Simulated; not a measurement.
# Sn2O4, r2SCAN: a self-consistent calculation at fixed positions

Program: an electronic-structure code (development build), plane waves with its own PAW datasets. The cell matches entry 2104754 of the Crystallography Open Database, at 1.040 times its volume per atom.

## Input

Lengths are in Å, energies in eV and positions fractional. Keys for the starting density, mixing and convergence are left out.

```yaml
crystal:
  lattice:
    - [4.79855508, 0.0, 0.0]
    - [0.0, 4.79855508, 0.0]
    - [0.0, 0.0, 3.22952233]
  atoms:
    - { symbol: Sn, position: [0.0, 0.0, 0.0] }
    - { symbol: Sn, position: [0.5, 0.5, 0.5] }
    - { symbol: O, position: [0.3053, 0.3053, 0.0] }
    - { symbol: O, position: [0.1947, 0.8053, 0.5] }
    - { symbol: O, position: [0.6947, 0.6947, 0.0] }
    - { symbol: O, position: [0.8053, 0.1947, 0.5] }
kpoints:
  mp_grid: { grid: [4, 4, 6], shift: [0.5, 0.5, 0.5] }
magnetization:
  spin_polarized: false
scf:
  occupations: { method: fermi_dirac }
  lower_state_search: "off"
hamiltonian:
  pseudopotentials: { kind: paw }
  xc: r2scan
basis:
  ecutwfc: 500
```

## Result

- Free energy: -14352.3954 eV per cell, -2392.0659 eV per atom (its zero depends on the PAW datasets)
- Energy extrapolated to zero smearing: -14352.3954 eV per cell
- Valence electrons: 52
- k-points at the start of the run: 9
- Spin: not polarised

Electrons near each atom are the smooth valence density's integral over a sphere (radii in Å: Sn 1.40, O 0.95). The spheres may overlap, only waves up to 11 Å⁻¹ are summed, and the values aren't ionic charges.

| Atom | Electrons |
|---|---|
| Sn 1 | 12.55 |
| Sn 2 | 12.55 |
| O 3 | 5.78 |
| O 4 | 5.78 |
| O 5 | 5.78 |
| O 6 | 5.78 |

Long-wave Fourier components of the smooth valence density, as its integral over the cell times exp(-iG·r), in electrons:

| h k l | d, Å | Re | Im |
|---|---|---|---|
| 1 1 0 | 3.393 | 19.7 | 0.00 |
| 1 -1 0 | 3.393 | 19.7 | 0.00 |
| 0 1 1 | 2.679 | 8.88 | 0.00 |
| 0 1 -1 | 2.679 | 8.88 | 0.00 |
| 1 0 1 | 2.679 | 8.88 | 0.00 |
| 1 0 -1 | 2.679 | 8.88 | 0.00 |
| 0 2 0 | 2.399 | 1.67 | 0.00 |
| 2 0 0 | 2.399 | 1.67 | 0.00 |
| 1 1 1 | 2.339 | -13.1 | 0.00 |
| 1 1 -1 | 2.339 | -13.1 | 0.00 |
| 1 -1 1 | 2.339 | 13.1 | 0.00 |
| 1 -1 -1 | 2.339 | 13.1 | 0.00 |
| 1 2 0 | 2.146 | 8.08 | 0.00 |
| 1 -2 0 | 2.146 | -8.08 | 0.00 |

This state isn't known to be the ground state.
